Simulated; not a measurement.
# P2S7Hg2, PBE: a self-consistent calculation at fixed positions

Program: an electronic-structure code (development build), plane waves with its own PAW datasets. The cell is a crystal's, with a point defect. It was generated, and needn't be a real material.

## Input

Lengths are in Å, energies in eV and positions fractional. Keys for the starting density, mixing and convergence are left out.

```yaml
crystal:
  lattice:
    - [0.018699, 5.57086, 0.005601]
    - [5.250328, -2.767962, -0.024062]
    - [1.909088, -0.001352, -7.630283]
  atoms:
    - { symbol: P, position: [0.789907, 0.051963, 0.761897] }
    - { symbol: S, position: [0.722312, 0.94391, 0.239001] }
    - { symbol: S, position: [0.623145, 0.519208, 0.63924] }
    - { symbol: S, position: [0.110799, 0.484598, 0.353783] }
    - { symbol: P, position: [0.927159, 0.821592, 0.706629] }
    - { symbol: S, position: [0.090385, 0.170243, 0.295793] }
    - { symbol: Hg, position: [0.202157, 0.419716, 0.812141] }
    - { symbol: Hg, position: [0.787894, 0.575054, 0.193276] }
    - { symbol: S, position: [0.12165, 0.753097, 0.895604] }
    - { symbol: S, position: [0.386309, 0.261187, 0.11161] }
    - { symbol: S, position: [0.215249, 0.998302, 0.503676] }
kpoints:
  mp_grid: { grid: [4, 4, 3], shift: [0.0, 0.5, 0.0] }
magnetization:
  spin_polarized: false
scf:
  occupations: { method: fermi_dirac }
  lower_state_search: "off"
hamiltonian:
  pseudopotentials: { kind: paw }
  xc: pbe
basis:
  ecutwfc: 420
```

## Result

- Free energy: -35447.9915 eV per cell, -3222.5447 eV per atom (its zero depends on the PAW datasets)
- Energy extrapolated to zero smearing: -35447.9630 eV per cell
- Valence electrons: 92
- k-points at the start of the run: 24
- Spin: not polarised

Electrons near each atom are the smooth valence density's integral over a sphere (radii in Å: P 1.39, S 1.32, Hg 1.40). The spheres may overlap, only waves up to 11 Å⁻¹ are summed, and the values aren't ionic charges.

| Atom | Electrons |
|---|---|
| P 1 | 4.79 |
| S 2 | 5.47 |
| S 3 | 5.54 |
| S 4 | 5.54 |
| P 5 | 6.20 |
| S 6 | 6.35 |
| Hg 7 | 18.75 |
| Hg 8 | 18.74 |
| S 9 | 5.66 |
| S 10 | 5.58 |
| S 11 | 5.71 |

Long-wave Fourier components of the smooth valence density, as the integral over the cell of the density times exp(-iG·r), in electrons:

| h k l | d, Å | Re | Im |
|---|---|---|---|
| 0 0 1 | 7.622 | 7.83 | -2.08 |
| 0 1 0 | 5.097 | -22.9 | -0.63 |
| 1 0 0 | 4.903 | 16.3 | -2.60 |
| 1 -1 0 | 4.874 | 15.3 | -2.14 |
| 0 1 1 | 4.822 | -5.54 | -0.61 |
| 1 0 1 | 4.362 | 22.3 | 0.54 |
| 1 -1 -1 | 4.349 | 19.7 | 1.33 |
| 1 0 -1 | 3.920 | -20.1 | -1.11 |
| 1 -1 1 | 3.900 | -19.3 | -0.82 |
| 0 1 -1 | 3.824 | -13.8 | 0.44 |
| 0 0 2 | 3.811 | -29.2 | 0.90 |
| 0 1 2 | 3.493 | 21.3 | 0.56 |
| 1 0 2 | 3.195 | 14.2 | 1.04 |
| 1 -1 -2 | 3.194 | 15.0 | -0.31 |

This state isn't known to be the ground state.
